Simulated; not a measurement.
# PtRb2Cl6, PBE: a self-consistent calculation at fixed positions

Program: an electronic-structure code (development build), plane waves with its own PAW datasets. The cell is a slab in vacuum. It was generated, and needn't be a real material.

## Input

Lengths are in Å, energies in eV and positions fractional. Keys for the starting density, mixing and convergence are left out.

```yaml
crystal:
  lattice:
    - [7.015217, 0.0, 0.0]
    - [-0.020642, -9.892633, 0.0]
    - [0.0, 0.0, 18.92717135]
  atoms:
    - { symbol: Pt, position: [0.109598, 0.118805, 0.44908982] }
    - { symbol: Rb, position: [0.622881, 0.372039, 0.45023568] }
    - { symbol: Rb, position: [0.632959, 0.869919, 0.45196122] }
    - { symbol: Cl, position: [0.340473, 0.118805, 0.53756255] }
    - { symbol: Cl, position: [0.117768, 0.353823, 0.45222594] }
    - { symbol: Cl, position: [0.383292, 0.621259, 0.55091018] }
    - { symbol: Cl, position: [0.117543, 0.884151, 0.44912282] }
    - { symbol: Cl, position: [0.850168, 0.616843, 0.54508114] }
    - { symbol: Cl, position: [0.876439, 0.117349, 0.5363822] }
kpoints:
  mp_grid: { grid: [3, 2, 1], shift: [0.0, 0.5, 0.0] }
magnetization:
  spin_polarized: false
scf:
  occupations: { method: gaussian, width: 0.2667 }
  lower_state_search: "off"
hamiltonian:
  pseudopotentials: { kind: paw }
  xc: pbe
efield:
  axis: 3
  dipole_correction: true
basis:
  ecutwfc: 420
```

## Result

- Free energy: -25540.5520 eV per cell, -2837.8391 eV per atom (its zero depends on the PAW datasets)
- Energy extrapolated to zero smearing: -25540.4206 eV per cell
- Valence electrons: 78
- k-points at the start of the run: 3
- Spin: not polarised

Electrons near each atom are the smooth valence density's integral over a sphere (radii in Å: Pt 1.40, Rb 1.40, Cl 1.28). The spheres may overlap, only waves up to 11 Å⁻¹ are summed, and the values aren't ionic charges.

| Atom | Electrons |
|---|---|
| Pt 1 | 16.95 |
| Rb 2 | 7.43 |
| Rb 3 | 7.43 |
| Cl 4 | 6.15 |
| Cl 5 | 6.19 |
| Cl 6 | 5.98 |
| Cl 7 | 6.20 |
| Cl 8 | 6.00 |
| Cl 9 | 6.16 |

Long-wave Fourier components of the smooth valence density, as its integral over the cell times exp(-iG·r), in electrons:

| h k l | d, Å | Re | Im |
|---|---|---|---|
| 0 0 1 | 18.927 | -73.2 | -7.47 |
| 0 1 0 | 9.893 | 13.2 | -12.1 |
| 0 0 2 | 9.464 | 60.1 | 13.4 |
| 0 1 1 | 8.767 | -16.9 | 6.64 |
| 0 1 -1 | 8.767 | -8.06 | 16.3 |
| 1 0 0 | 7.015 | 11.7 | -8.16 |
| 0 1 2 | 6.838 | 18.6 | -1.14 |
| 0 1 -2 | 6.838 | 2.65 | -18.5 |
| 1 0 1 | 6.578 | -13.5 | 3.66 |
| 1 0 -1 | 6.578 | -8.47 | 11.5 |
| 0 0 3 | 6.309 | -41.8 | -16.8 |
| 1 -1 0 | 5.728 | 19.4 | 0.96 |
| 1 1 0 | 5.717 | 2.47 | -18.6 |
| 1 0 2 | 5.636 | 13.5 | 1.12 |

This state isn't known to be the ground state.
